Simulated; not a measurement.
# LiCs2F6S, Hartree-Fock: a self-consistent calculation at fixed positions

Program: an electronic-structure code (development build), plane waves with its own PAW datasets. The cell is a known structure type with other elements put in, then strained and with its atoms displaced. It was generated, and needn't be a real material.

## Input

Lengths are in Å, energies in eV and positions fractional. Keys for the starting density, mixing and convergence are left out.

```yaml
crystal:
  lattice:
    - [3.187017, 5.52653, -0.032942]
    - [-3.129592, 5.493376, 0.013145]
    - [-0.03751, -0.009303, 5.138182]
  atoms:
    - { symbol: Li, position: [0.009712, 0.991466, 0.511947] }
    - { symbol: Cs, position: [0.319697, 0.341046, 0.265728] }
    - { symbol: Cs, position: [0.674456, 0.668326, 0.730542] }
    - { symbol: F, position: [0.138985, 0.146681, 0.750482] }
    - { symbol: F, position: [0.715446, 0.139342, 0.772354] }
    - { symbol: F, position: [0.152137, 0.705395, 0.769243] }
    - { symbol: F, position: [0.278044, 0.864307, 0.223079] }
    - { symbol: F, position: [0.850835, 0.877798, 0.231161] }
    - { symbol: F, position: [0.860047, 0.282715, 0.238912] }
    - { symbol: S, position: [0.992435, 0.011485, 0.004087] }
kpoints:
  mp_grid: { grid: [2, 2, 2], shift: [0, 0, 0] }
magnetization:
  spin_polarized: false
scf:
  occupations: { method: fermi_dirac }
hamiltonian:
  pseudopotentials: { kind: paw }
  xc: hf
basis:
  ecutwfc: 420
```

## Result

The hybrid ran on the mesh above. Its free energy and density were then corrected to a 3×4×4 mesh, by adding the change that a PBE run showed between the two meshes.

- Free energy: -17098.9128 eV per cell, -1709.8913 eV per atom (its zero depends on the PAW datasets)
- Valence electrons: 69
- k-points at the start of the run: 8
- Spin: not polarised

Electrons near each atom are the smooth valence density's integral over a sphere (radii in Å: Li 1.40, Cs 1.40, F 0.96, S 1.32). The spheres may overlap, only waves up to 11 Å⁻¹ are summed, and the values aren't ionic charges.

| Atom | Electrons |
|---|---|
| Li 1 | 3.29 |
| Cs 2 | 6.67 |
| Cs 3 | 6.67 |
| F 4 | 6.81 |
| F 5 | 6.81 |
| F 6 | 6.81 |
| F 7 | 6.81 |
| F 8 | 6.81 |
| F 9 | 6.82 |
| S 10 | 5.15 |

Long-wave Fourier components of the smooth valence density, as its integral over the cell times exp(-iG·r), in electrons:

| h k l | d, Å | Re | Im |
|---|---|---|---|
| 1 1 0 | 5.510 | 14.0 | 0.13 |
| 1 0 0 | 5.504 | 14.9 | -0.27 |
| 0 1 0 | 5.455 | 14.3 | -0.88 |
| 0 0 1 | 5.138 | 4.47 | 0.27 |
| 1 0 -1 | 3.783 | 2.44 | 0.55 |
| 1 1 -1 | 3.764 | 3.11 | 1.41 |
| 0 1 1 | 3.760 | 1.93 | -0.36 |
| 1 1 1 | 3.751 | 3.38 | 0.27 |
| 1 0 1 | 3.729 | 2.02 | 0.02 |
| 0 1 -1 | 3.720 | 3.70 | 1.36 |
| 2 1 0 | 3.190 | 2.12 | -0.69 |
| 1 2 0 | 3.161 | 1.86 | 0.38 |
| 1 -1 0 | 3.158 | 1.61 | 2.06 |
| 2 2 0 | 2.755 | -13.2 | 0.81 |

This state isn't known to be the ground state.
